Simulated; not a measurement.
# S2TiCu, PBE +U: a self-consistent calculation at fixed positions

Program: an electronic-structure code (development build), plane waves with its own PAW datasets. The cell is a known structure type with other elements put in, at an estimated volume. It was generated, and needn't be a real material.

## Input

Lengths are in Å, energies in eV and positions fractional. Keys for the starting density, mixing and convergence are left out.

```yaml
crystal:
  lattice:
    - [1.747217, 3.026268, 0.0]
    - [-1.747217, 3.026268, 0.0]
    - [-1.747217, 1.008753, 6.294385]
  atoms:
    - { symbol: S, position: [0.26, 0.48, 0.78] }
    - { symbol: Ti, position: [0.86, 0.28, 0.58], spin: -1.0 }
    - { symbol: S, position: [0.13, 0.74, 0.39] }
    - { symbol: Cu, position: [0.0, 0.0, 0.0], spin: 1.0 }
kpoints:
  mp_grid: { grid: [6, 6, 3], shift: [0.0, 0.5, 0.0] }
magnetization:
  spin_polarized: true
scf:
  occupations: { method: gaussian, width: 0.0209 }
hamiltonian:
  pseudopotentials: { kind: paw }
  xc: pbe
  hubbard:
    projectors: all-electron-ortho-atomic
    sites:
      - { species: Cu, l: d, u_eff: 5.64 }
      - { species: Ti, l: d, u_eff: 1.25 }
    double_counting: amf
basis:
  ecutwfc: 420
```

## Result

- Free energy: -10931.6410 eV per cell, -2732.9102 eV per atom (its zero depends on the PAW datasets)
- Energy extrapolated to zero smearing: -10931.6407 eV per cell
- Valence electrons: 43
- k-points at the start of the run: 33
- Spin: collinear
- Total spin moment of the cell: about -0.3 μB

Electrons near each atom are the smooth valence density's integral over a sphere (radii in Å: S 1.32, Ti 1.40, Cu 1.40). The spheres may overlap, only waves up to 11 Å⁻¹ are summed, and the values aren't ionic charges. The spin moments are the program's own, from other spheres that don't overlap.

| Atom | Electrons | Spin moment, μB |
|---|---|---|
| S 1 | 5.69 | 0.00 |
| Ti 2 | 11.52 | -0.15 |
| S 3 | 5.63 | 0.00 |
| Cu 4 | 18.42 | -0.01 |

Long-wave Fourier components of the smooth valence density, as its integral over the cell times exp(-iG·r), in electrons:

| h k l | d, Å | Re | Im |
|---|---|---|---|
| 0 0 1 | 6.294 | 5.62 | 6.71 |
| 0 0 2 | 3.147 | 16.8 | -2.56 |
| 0 1 1 | 2.988 | 20.8 | 1.11 |
| 1 0 0 | 2.988 | 20.8 | 1.11 |
| 1 1 0 | 2.988 | 20.8 | -1.11 |
| 0 1 0 | 2.882 | 10.4 | -4.84 |
| 1 0 -1 | 2.882 | 10.4 | -4.84 |
| 1 1 1 | 2.882 | 10.4 | 4.84 |
| 1 1 -1 | 2.548 | 7.44 | 2.50 |
| 0 1 2 | 2.548 | 7.44 | -2.50 |
| 1 0 1 | 2.548 | 7.44 | -2.50 |
| 0 1 -1 | 2.362 | 9.66 | 5.75 |
| 1 0 -2 | 2.362 | 9.66 | 5.74 |
| 1 1 2 | 2.362 | 9.66 | -5.74 |

This state isn't known to be the ground state.
